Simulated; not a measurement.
# N2C4F4, PBE: a self-consistent calculation at fixed positions

Program: an electronic-structure code (development build), plane waves with its own PAW datasets. The system is an isolated atom, molecule or cluster in a periodic box.

## Input

Lengths are in Å, energies in eV and positions fractional. Keys for the starting density, mixing and convergence are left out.

```yaml
crystal:
  lattice:
    - [15.635862, 0.0, 0.0]
    - [0.0, 16.003173, 0.0]
    - [0.0, 0.0, 15.479583]
  atoms:
    - { symbol: "N", position: [0.534073496, 0.471184875, 0.384553809] }
    - { symbol: C, position: [0.461826114, 0.447232992, 0.431448346] }
    - { symbol: C, position: [0.452474601, 0.468226457, 0.51411515] }
    - { symbol: C, position: [0.500912328, 0.541187243, 0.539695352] }
    - { symbol: C, position: [0.566756791, 0.565410436, 0.489053815] }
    - { symbol: "N", position: [0.579181251, 0.531163296, 0.407855231] }
    - { symbol: F, position: [0.415969432, 0.371972029, 0.402082552] }
    - { symbol: F, position: [0.380710228, 0.450369998, 0.558421028] }
    - { symbol: F, position: [0.482979615, 0.573627132, 0.615446191] }
    - { symbol: F, position: [0.619289772, 0.628027971, 0.51873761] }
kpoints:
  mp_grid: { grid: [1, 1, 1], shift: [0.0, 0.0, 0.0] }
magnetization:
  spin_polarized: false
scf:
  occupations: { method: fermi_dirac, width: 0.0474 }
  lower_state_search: "off"
hamiltonian:
  pseudopotentials: { kind: paw }
  xc: pbe
basis:
  ecutwfc: 420
```

## Result

- Free energy: -4998.5861 eV per cell, -499.8586 eV per atom (its zero depends on the PAW datasets)
- Energy extrapolated to zero smearing: -4998.5861 eV per cell
- Valence electrons: 54
- k-points at the start of the run: 1
- Spin: not polarised

Electrons near each atom are the smooth valence density's integral over a sphere (radii in Å: N 1.02, C 1.06, F 0.96). The spheres may overlap, only waves up to 11 Å⁻¹ are summed, and the values aren't ionic charges.

| Atom | Electrons |
|---|---|
| N 1 | 5.60 |
| C 2 | 4.80 |
| C 3 | 5.08 |
| C 4 | 5.18 |
| C 5 | 5.07 |
| N 6 | 5.62 |
| F 7 | 6.69 |
| F 8 | 6.81 |
| F 9 | 6.85 |
| F 10 | 6.78 |

Long-wave Fourier components of the smooth valence density, as its integral over the cell times exp(-iG·r), in electrons:

| h k l | d, Å | Re | Im |
|---|---|---|---|
| 0 1 0 | 16.003 | -46.9 | 1.50 |
| 1 0 0 | 15.636 | -47.1 | -1.26 |
| 0 0 1 | 15.480 | -47.0 | -2.77 |
| 1 1 0 | 11.184 | 32.7 | 0.23 |
| 1 -1 0 | 11.184 | 49.6 | 2.66 |
| 0 1 1 | 11.126 | 35.3 | 0.25 |
| 0 1 -1 | 11.126 | 46.1 | -4.02 |
| 1 0 1 | 11.001 | 42.1 | 3.32 |
| 1 0 -1 | 11.001 | 39.2 | -1.85 |
| 1 1 1 | 9.065 | -24.8 | -0.70 |
| 1 1 -1 | 9.065 | -30.8 | 1.35 |
| 1 -1 1 | 9.065 | -50.4 | -5.66 |
| 1 -1 -1 | 9.065 | -36.2 | 0.46 |
| 0 2 0 | 8.002 | 29.5 | -2.32 |

This state isn't known to be the ground state.
